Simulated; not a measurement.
# Mg8O7P, PBE: a self-consistent calculation at fixed positions

Program: an electronic-structure code (development build), plane waves with its own PAW datasets. The cell is a crystal's, with a point defect. It was generated, and needn't be a real material.

## Input

Lengths are in Å, energies in eV and positions fractional. Keys for the starting density, mixing and convergence are left out.

```yaml
crystal:
  lattice:
    - [0.0, 4.23575183, 4.23575183]
    - [4.23575183, 0.0, 4.23575183]
    - [4.23575183, 4.23575183, 0.0]
  atoms:
    - { symbol: Mg, position: [0.0, 0.0, 0.0] }
    - { symbol: Mg, position: [0.0, 0.0, 0.5] }
    - { symbol: Mg, position: [0.0, 0.5, 0.0] }
    - { symbol: Mg, position: [0.0, 0.5, 0.5] }
    - { symbol: Mg, position: [0.5, 0.0, 0.0] }
    - { symbol: Mg, position: [0.5, 0.0, 0.5] }
    - { symbol: Mg, position: [0.5, 0.5, 0.0] }
    - { symbol: Mg, position: [0.5, 0.5, 0.5] }
    - { symbol: O, position: [0.25, 0.25, 0.25] }
    - { symbol: O, position: [0.25, 0.25, 0.75] }
    - { symbol: O, position: [0.25, 0.75, 0.25] }
    - { symbol: O, position: [0.25, 0.75, 0.75] }
    - { symbol: O, position: [0.75, 0.25, 0.25] }
    - { symbol: O, position: [0.75, 0.25, 0.75] }
    - { symbol: O, position: [0.75, 0.75, 0.25] }
    - { symbol: P, position: [0.75, 0.75, 0.75], spin: 1.0 }
kpoints:
  mp_grid: { grid: [4, 4, 4], shift: [0.0, 0.0, 0.0] }
magnetization:
  spin_polarized: true
scf:
  occupations: { method: fermi_dirac, width: 0.0127 }
hamiltonian:
  pseudopotentials: { kind: paw }
  xc: pbe
basis:
  ecutwfc: 420
```

## Result

- Free energy: -20131.8078 eV per cell, -1258.2380 eV per atom (its zero depends on the PAW datasets)
- Energy extrapolated to zero smearing: -20131.8069 eV per cell
- Valence electrons: 127
- k-points at the start of the run: 8
- Spin: collinear
- Total spin moment of the cell: about 0.4 μB

Electrons near each atom are the smooth valence density's integral over a sphere (radii in Å: Mg 1.40, O 0.95, P 1.39). The spheres may overlap, only waves up to 11 Å⁻¹ are summed, and the values aren't ionic charges. The spin moments are the program's own, from other spheres that don't overlap.

| Atom | Electrons | Spin moment, μB |
|---|---|---|
| Mg 1 | 9.65 | 0.00 |
| Mg 2 | 9.93 | 0.00 |
| Mg 3 | 9.93 | 0.00 |
| Mg 4 | 9.93 | 0.00 |
| Mg 5 | 9.93 | 0.00 |
| Mg 6 | 9.93 | 0.00 |
| Mg 7 | 9.93 | 0.00 |
| Mg 8 | 9.65 | 0.00 |
| O 9 | 5.78 | 0.00 |
| O 10 | 5.77 | 0.03 |
| O 11 | 5.77 | 0.03 |
| O 12 | 5.77 | 0.03 |
| O 13 | 5.77 | 0.03 |
| O 14 | 5.77 | 0.03 |
| O 15 | 5.77 | 0.03 |
| P 16 | 5.55 | 0.11 |

Long-wave Fourier components of the smooth valence density, as its integral over the cell times exp(-iG·r), in electrons:

| h k l | d, Å | Re | Im |
|---|---|---|---|
| 0 0 1 | 4.891 | 0.00 | -1.80 |
| 0 1 0 | 4.891 | 0.00 | -1.80 |
| 1 0 0 | 4.891 | 0.00 | -1.80 |
| 1 1 1 | 4.891 | 0.00 | 1.80 |
| 0 1 1 | 4.236 | 2.00 | 0.00 |
| 1 0 1 | 4.236 | 2.00 | 0.00 |
| 1 1 0 | 4.236 | 2.00 | 0.00 |
| 0 1 -1 | 2.995 | -2.55 | 0.00 |
| 1 0 -1 | 2.995 | -2.55 | 0.00 |
| 1 1 2 | 2.995 | -2.55 | 0.00 |
| 1 2 1 | 2.995 | -2.55 | 0.00 |
| 1 -1 0 | 2.995 | -2.55 | 0.00 |
| 2 1 1 | 2.995 | -2.55 | 0.00 |
| 0 1 2 | 2.554 | 0.00 | 2.75 |

This state isn't known to be the ground state.
